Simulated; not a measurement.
# Ag2Y2, r2SCAN: a self-consistent calculation at fixed positions

Program: an electronic-structure code (development build), plane waves with its own PAW datasets. The cell is a known structure type with other elements put in, at an estimated volume, with no exact symmetry. It was generated, and needn't be a real material.

## Input

Lengths are in Å, energies in eV and positions fractional. Keys for the starting density, mixing and convergence are left out.

```yaml
crystal:
  lattice:
    - [3.64045171, 0.02750178, -3.60101909]
    - [0.01392454, 3.58769398, -0.01357724]
    - [3.5543417, 0.0003473, 3.51490807]
  atoms:
    - { symbol: Ag, position: [0.988223, 0.031285, 0.027217] }
    - { symbol: Ag, position: [0.530359, 0.944415, 0.486516] }
    - { symbol: "Y", position: [0.055314, 0.450583, 0.502299] }
    - { symbol: "Y", position: [0.488554, 0.536627, 0.030943] }
kpoints:
  mp_grid: { grid: [4, 5, 4], shift: [0.5, 0.0, 0.5] }
magnetization:
  spin_polarized: false
scf:
  occupations: { method: fermi_dirac }
  lower_state_search: "off"
hamiltonian:
  pseudopotentials: { kind: paw }
  xc: r2scan
basis:
  ecutwfc: 500
```

## Result

- Free energy: -22928.3220 eV per cell, -5732.0805 eV per atom (its zero depends on the PAW datasets)
- Energy extrapolated to zero smearing: -22928.2936 eV per cell
- Valence electrons: 60
- k-points at the start of the run: 40
- Spin: not polarised

Electrons near each atom are the smooth valence density's integral over a sphere (radii in Å: Ag 1.40, Y 1.40). The spheres may overlap, only waves up to 11 Å⁻¹ are summed, and the values aren't ionic charges.

| Atom | Electrons |
|---|---|
| Ag 1 | 18.20 |
| Ag 2 | 18.22 |
| Y 3 | 8.84 |
| Y 4 | 8.86 |

Long-wave Fourier components of the smooth valence density, as the integral over the cell of the density times exp(-iG·r), in electrons:

| h k l | d, Å | Re | Im |
|---|---|---|---|
| 1 0 0 | 5.120 | -0.21 | 0.95 |
| 0 0 1 | 4.998 | -0.33 | -5.60 |
| 1 0 1 | 3.596 | 16.2 | 0.12 |
| 0 1 0 | 3.587 | 15.2 | 1.61 |
| 1 0 -1 | 3.557 | 15.5 | -0.02 |
| 1 1 0 | 2.953 | 0.01 | -4.22 |
| 1 -1 0 | 2.923 | 2.13 | 14.2 |
| 0 1 1 | 2.915 | 0.55 | -6.14 |
| 0 1 -1 | 2.914 | 0.17 | -1.78 |
| 2 0 0 | 2.560 | 28.6 | -4.58 |
| 1 1 1 | 2.550 | 29.4 | -2.20 |
| 1 1 -1 | 2.535 | 30.2 | 1.39 |
| 1 -1 1 | 2.530 | 28.1 | -5.86 |
| 1 -1 -1 | 2.517 | 25.6 | -2.22 |

This state isn't known to be the ground state.
